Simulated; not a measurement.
# FeNa15Cl16, r2SCAN: a self-consistent calculation at fixed positions

Program: an electronic-structure code (development build), plane waves with its own PAW datasets. The cell is a crystal's, with a point defect. It was generated, and needn't be a real material.

## Input

Lengths are in Å, energies in eV and positions fractional. Keys for the starting density, mixing and convergence are left out.

```yaml
crystal:
  lattice:
    - [-5.59688375, 5.59688375, 5.59688375]
    - [5.59688375, -5.59688375, 5.59688375]
    - [5.59688375, 5.59688375, -5.59688375]
  atoms:
    - { symbol: Fe, position: [0.0, 0.0, 0.0], spin: 4.0 }
    - { symbol: Na, position: [0.0, 0.25, 0.75] }
    - { symbol: Na, position: [0.0, 0.5, 0.5] }
    - { symbol: Na, position: [0.0, 0.75, 0.25] }
    - { symbol: Na, position: [0.25, 0.0, 0.75] }
    - { symbol: Na, position: [0.25, 0.25, 0.5] }
    - { symbol: Na, position: [0.25, 0.5, 0.25] }
    - { symbol: Na, position: [0.25, 0.75, 0.0] }
    - { symbol: Na, position: [0.5, 0.0, 0.5] }
    - { symbol: Na, position: [0.5, 0.25, 0.25] }
    - { symbol: Na, position: [0.5, 0.5, 0.0] }
    - { symbol: Na, position: [0.5, 0.75, 0.75] }
    - { symbol: Na, position: [0.75, 0.0, 0.25] }
    - { symbol: Na, position: [0.75, 0.25, 0.0] }
    - { symbol: Na, position: [0.75, 0.5, 0.75] }
    - { symbol: Na, position: [0.75, 0.75, 0.5] }
    - { symbol: Cl, position: [0.5, 0.5, 0.5] }
    - { symbol: Cl, position: [0.5, 0.75, 0.25] }
    - { symbol: Cl, position: [0.5, 0.0, 0.0] }
    - { symbol: Cl, position: [0.5, 0.25, 0.75] }
    - { symbol: Cl, position: [0.75, 0.5, 0.25] }
    - { symbol: Cl, position: [0.742569718, 0.742569718, 0.0] }
    - { symbol: Cl, position: [0.742569718, 0.0, 0.742569718] }
    - { symbol: Cl, position: [0.75, 0.25, 0.5] }
    - { symbol: Cl, position: [0.0, 0.5, 0.0] }
    - { symbol: Cl, position: [0.0, 0.742569718, 0.742569718] }
    - { symbol: Cl, position: [0.0, 0.0, 0.5] }
    - { symbol: Cl, position: [0.0, 0.257430282, 0.257430282] }
    - { symbol: Cl, position: [0.25, 0.5, 0.75] }
    - { symbol: Cl, position: [0.25, 0.75, 0.5] }
    - { symbol: Cl, position: [0.257430282, 0.0, 0.257430282] }
    - { symbol: Cl, position: [0.257430282, 0.257430282, 0.0] }
kpoints:
  mp_grid: { grid: [3, 3, 3], shift: [0.5, 0.5, 0.5] }
magnetization:
  spin_polarized: true
scf:
  occupations: { method: fermi_dirac, width: 0.0214 }
hamiltonian:
  pseudopotentials: { kind: paw }
  xc: r2scan
basis:
  ecutwfc: 500
total_charge: 1
```

## Result

- Free energy: -44217.8776 eV per cell, -1381.8087 eV per atom (its zero depends on the PAW datasets)
- Energy extrapolated to zero smearing: -44217.8776 eV per cell
- Valence electrons: 262
- k-points at the start of the run: 14 (the crystal's symmetry wasn't imposed)
- Spin: collinear

Electrons near each atom are the smooth valence density's integral over a sphere (radii in Å: Fe 1.40, Na 1.40, Cl 1.28). The spheres may overlap, only waves up to 11 Å⁻¹ are summed, and the values aren't ionic charges. The spin moments are the program's own, from other spheres that don't overlap.

| Atom | Electrons | Spin moment, μB |
|---|---|---|
| Fe 1 | 14.42 | 3.75 |
| Na 2 | 8.26 | 0.00 |
| Na 3 | 8.27 | 0.00 |
| Na 4 | 8.26 | 0.00 |
| Na 5 | 8.26 | 0.00 |
| Na 6 | 8.26 | 0.00 |
| Na 7 | 8.26 | 0.00 |
| Na 8 | 8.26 | 0.00 |
| Na 9 | 8.27 | 0.00 |
| Na 10 | 8.26 | 0.00 |
| Na 11 | 8.27 | 0.00 |
| Na 12 | 8.26 | 0.00 |
| Na 13 | 8.26 | 0.00 |
| Na 14 | 8.26 | 0.00 |
| Na 15 | 8.26 | 0.00 |
| Na 16 | 8.26 | 0.00 |
| Cl 17 | 6.26 | 0.00 |
| Cl 18 | 6.26 | 0.00 |
| Cl 19 | 6.26 | 0.00 |
| Cl 20 | 6.26 | 0.00 |
| Cl 21 | 6.26 | 0.00 |
| Cl 22 | 6.22 | 0.03 |
| Cl 23 | 6.22 | 0.02 |
| Cl 24 | 6.26 | 0.00 |
| Cl 25 | 6.26 | 0.00 |
| Cl 26 | 6.22 | 0.02 |
| Cl 27 | 6.26 | 0.00 |
| Cl 28 | 6.22 | 0.02 |
| Cl 29 | 6.26 | 0.00 |
| Cl 30 | 6.26 | 0.00 |
| Cl 31 | 6.22 | 0.02 |
| Cl 32 | 6.22 | 0.03 |

Long-wave Fourier components of the smooth valence density, as its integral over the cell times exp(-iG·r), in electrons:

| h k l | d, Å | Re | Im |
|---|---|---|---|
| 0 0 1 | 7.915 | 5.07 | 0.00 |
| 0 1 0 | 7.915 | 5.11 | 0.00 |
| 0 1 -1 | 7.915 | 5.11 | 0.00 |
| 1 0 0 | 7.915 | 5.11 | 0.00 |
| 1 0 -1 | 7.915 | 5.11 | 0.00 |
| 1 -1 0 | 7.915 | 5.07 | 0.00 |
| 1 1 -1 | 5.597 | 5.94 | 0.00 |
| 1 -1 1 | 5.597 | 5.84 | 0.00 |
| 1 -1 -1 | 5.597 | 5.84 | 0.00 |
| 0 1 1 | 4.570 | 4.83 | 0.00 |
| 0 1 -2 | 4.570 | 4.83 | 0.00 |
| 0 2 -1 | 4.570 | 4.88 | 0.00 |
| 1 0 1 | 4.570 | 4.83 | 0.00 |
| 1 0 -2 | 4.570 | 4.83 | 0.00 |

This state isn't known to be the ground state.
